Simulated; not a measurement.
# Sn2As2Ta2, PBE: a self-consistent calculation at fixed positions

Program: an electronic-structure code (development build), plane waves with its own PAW datasets. The cell is a known structure type with other elements put in, then strained and with its atoms displaced. It was generated, and needn't be a real material.

## Input

Lengths are in Å, energies in eV and positions fractional. Keys for the starting density, mixing and convergence are left out.

```yaml
crystal:
  lattice:
    - [1.985605, 3.488807, 0.010566]
    - [-1.872629, 3.423579, 0.082066]
    - [-0.209531, 0.156726, 11.457113]
  atoms:
    - { symbol: Sn, position: [0.023063, 0.031373, 0.37026] }
    - { symbol: Sn, position: [0.97686, 0.00626, 0.853463] }
    - { symbol: As, position: [0.33537, 0.298829, 0.470477] }
    - { symbol: As, position: [0.676046, 0.605606, 0.968402] }
    - { symbol: Ta, position: [0.675933, 0.734097, 0.646629] }
    - { symbol: Ta, position: [0.301802, 0.342161, 0.142837] }
kpoints:
  mp_grid: { grid: [5, 5, 2], shift: [0.5, 0.0, 0.0] }
magnetization:
  spin_polarized: false
scf:
  occupations: { method: fermi_dirac }
  lower_state_search: "off"
hamiltonian:
  pseudopotentials: { kind: paw }
  xc: pbe
basis:
  ecutwfc: 420
```

## Result

- Free energy: -41618.3497 eV per cell, -6936.3916 eV per atom (its zero depends on the PAW datasets)
- Energy extrapolated to zero smearing: -41618.2233 eV per cell
- Valence electrons: 84
- k-points at the start of the run: 26
- Spin: not polarised

Electrons near each atom are the smooth valence density's integral over a sphere (radii in Å: Sn 1.40, As 1.40, Ta 1.40). The spheres may overlap, only waves up to 11 Å⁻¹ are summed, and the values aren't ionic charges.

| Atom | Electrons |
|---|---|
| Sn 1 | 12.39 |
| Sn 2 | 12.32 |
| As 3 | 14.34 |
| As 4 | 14.19 |
| Ta 5 | 10.73 |
| Ta 6 | 10.65 |

Long-wave Fourier components of the smooth valence density, as its integral over the cell times exp(-iG·r), in electrons:

| h k l | d, Å | Re | Im |
|---|---|---|---|
| 0 0 1 | 11.448 | -0.88 | 1.28 |
| 0 0 2 | 5.724 | 15.5 | 12.5 |
| 0 0 3 | 3.816 | -1.56 | -2.80 |
| 1 1 0 | 3.454 | -2.79 | -2.74 |
| 1 0 0 | 3.416 | 1.76 | 0.00 |
| 1 1 1 | 3.332 | 13.6 | -9.28 |
| 0 1 0 | 3.318 | 1.24 | -4.55 |
| 1 0 -1 | 3.291 | 16.3 | 12.1 |
| 1 1 -1 | 3.281 | -2.50 | -10.1 |
| 1 0 1 | 3.256 | -15.1 | 11.7 |
| 0 1 1 | 3.227 | -21.7 | 11.4 |
| 0 1 -1 | 3.149 | 6.30 | 7.24 |
| 1 1 2 | 2.994 | -3.80 | 18.9 |
| 1 0 -2 | 2.958 | -9.59 | -16.9 |

This state isn't known to be the ground state.
